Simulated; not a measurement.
# SiO, PBE: a self-consistent calculation at fixed positions

Program: an electronic-structure code (development build), plane waves with its own PAW datasets. The system is an isolated atom, molecule or cluster in a periodic box.

## Input

Lengths are in Å, energies in eV and positions fractional. Keys for the starting density, mixing and convergence are left out.

```yaml
crystal:
  lattice:
    - [5.690345, 0.0, 0.0]
    - [0.0, 9.231789, 0.0]
    - [0.0, 0.0, 7.951334]
  atoms:
    - { symbol: Si, position: [0.247867, 0.812978, 0.59777] }
    - { symbol: O, position: [0.188889, 0.963605, 0.470898] }
kpoints:
  mp_grid: { grid: [1, 1, 1], shift: [0.0, 0.0, 0.0] }
magnetization:
  spin_polarized: false
scf:
  occupations: { method: fermi_dirac }
  lower_state_search: "off"
hamiltonian:
  pseudopotentials: { kind: paw }
  xc: pbe
basis:
  ecutwfc: 420
```

## Result

- Free energy: -1200.7235 eV per cell, -600.3618 eV per atom (its zero depends on the PAW datasets)
- Energy extrapolated to zero smearing: -1200.7235 eV per cell
- Valence electrons: 10
- k-points at the start of the run: 1
- Spin: not polarised

Electrons near each atom are the smooth valence density's integral over a sphere (radii in Å: Si 1.40, O 0.95). The spheres may overlap, only waves up to 11 Å⁻¹ are summed, and the values aren't ionic charges.

| Atom | Electrons |
|---|---|
| Si 1 | 3.23 |
| O 2 | 5.47 |

Long-wave Fourier components of the smooth valence density, as its integral over the cell times exp(-iG·r), in electrons:

| h k l | d, Å | Re | Im |
|---|---|---|---|
| 0 1 0 | 9.232 | 7.18 | 4.24 |
| 0 0 1 | 7.951 | -8.38 | 0.60 |
| 0 1 1 | 6.025 | -7.55 | -3.73 |
| 0 1 -1 | 6.025 | -5.27 | -2.69 |
| 1 0 0 | 5.690 | 2.19 | -7.86 |
| 1 1 0 | 4.844 | 5.24 | -5.33 |
| 1 -1 0 | 4.844 | -1.14 | -6.31 |
| 1 0 1 | 4.627 | -1.73 | 6.31 |
| 1 0 -1 | 4.627 | -2.35 | 7.04 |
| 0 2 0 | 4.616 | 3.45 | 3.81 |
| 1 1 1 | 4.137 | -4.75 | 5.23 |
| 1 1 -1 | 4.137 | -3.96 | 4.31 |
| 1 -1 1 | 4.137 | -0.04 | 4.58 |
| 1 -1 -1 | 4.137 | 1.13 | 6.82 |

This state isn't known to be the ground state.
